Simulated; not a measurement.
# Cs2Cl6Pb, a composed functional: a self-consistent calculation at fixed positions

Program: an electronic-structure code (development build), plane waves with its own PAW datasets. The cell is a known structure type with other elements put in, at an estimated volume. It was generated, and needn't be a real material.

## Input

Lengths are in Å, energies in eV and positions fractional. Keys for the starting density, mixing and convergence are left out.

```yaml
crystal:
  lattice:
    - [0.0, 5.048594, 5.048594]
    - [5.048594, 0.0, 5.048594]
    - [5.048594, 5.048594, 0.0]
  atoms:
    - { symbol: Cs, position: [0.25, 0.25, 0.25] }
    - { symbol: Cs, position: [0.75, 0.75, 0.75] }
    - { symbol: Cl, position: [0.76, 0.24, 0.24] }
    - { symbol: Cl, position: [0.24, 0.76, 0.24] }
    - { symbol: Cl, position: [0.24, 0.76, 0.76] }
    - { symbol: Cl, position: [0.76, 0.24, 0.76] }
    - { symbol: Cl, position: [0.24, 0.24, 0.76] }
    - { symbol: Cl, position: [0.76, 0.76, 0.24] }
    - { symbol: Pb, position: [0.0, 0.0, 0.0] }
kpoints:
  mp_grid: { grid: [2, 2, 2], shift: [0, 0, 0] }
magnetization:
  spin_polarized: false
scf:
  occupations: { method: fermi_dirac }
hamiltonian:
  pseudopotentials: { kind: paw }
  xc: { preset: r2scan0, exx: 0.26 }
basis:
  ecutwfc: 500
```

## Result

The hybrid ran on the mesh above. Its free energy and density were then corrected to a 3×3×3 mesh, by adding the change that an r2SCAN run showed between the two meshes.

- Free energy: -29804.5158 eV per cell, -3311.6129 eV per atom (its zero depends on the PAW datasets)
- Valence electrons: 74
- k-points at the start of the run: 3
- Spin: not polarised

Electrons near each atom are the smooth valence density's integral over a sphere (radii in Å: Cs 1.40, Cl 1.28, Pb 1.40). The spheres may overlap, only waves up to 11 Å⁻¹ are summed, and the values aren't ionic charges.

| Atom | Electrons |
|---|---|
| Cs 1 | 6.69 |
| Cs 2 | 6.69 |
| Cl 3 | 6.28 |
| Cl 4 | 6.28 |
| Cl 5 | 6.28 |
| Cl 6 | 6.28 |
| Cl 7 | 6.28 |
| Cl 8 | 6.28 |
| Pb 9 | 12.18 |

Long-wave Fourier components of the smooth valence density, as its integral over the cell times exp(-iG·r), in electrons:

| h k l | d, Å | Re | Im |
|---|---|---|---|
| 0 0 1 | 5.830 | 13.5 | 0.00 |
| 0 1 0 | 5.830 | 13.5 | 0.00 |
| 1 0 0 | 5.830 | 13.5 | 0.00 |
| 1 1 1 | 5.830 | 13.5 | 0.00 |
| 0 1 1 | 5.049 | 10.1 | 0.00 |
| 1 0 1 | 5.049 | 10.1 | 0.00 |
| 1 1 0 | 5.049 | 10.1 | 0.00 |
| 1 2 1 | 3.570 | 8.04 | 0.00 |
| 2 1 1 | 3.570 | 8.04 | 0.00 |
| 0 1 -1 | 3.570 | 8.04 | 0.00 |
| 1 0 -1 | 3.570 | 8.04 | 0.00 |
| 1 1 2 | 3.570 | 8.04 | 0.00 |
| 1 -1 0 | 3.570 | 8.04 | 0.00 |
| 0 1 2 | 3.044 | 7.04 | 0.00 |

This state isn't known to be the ground state.
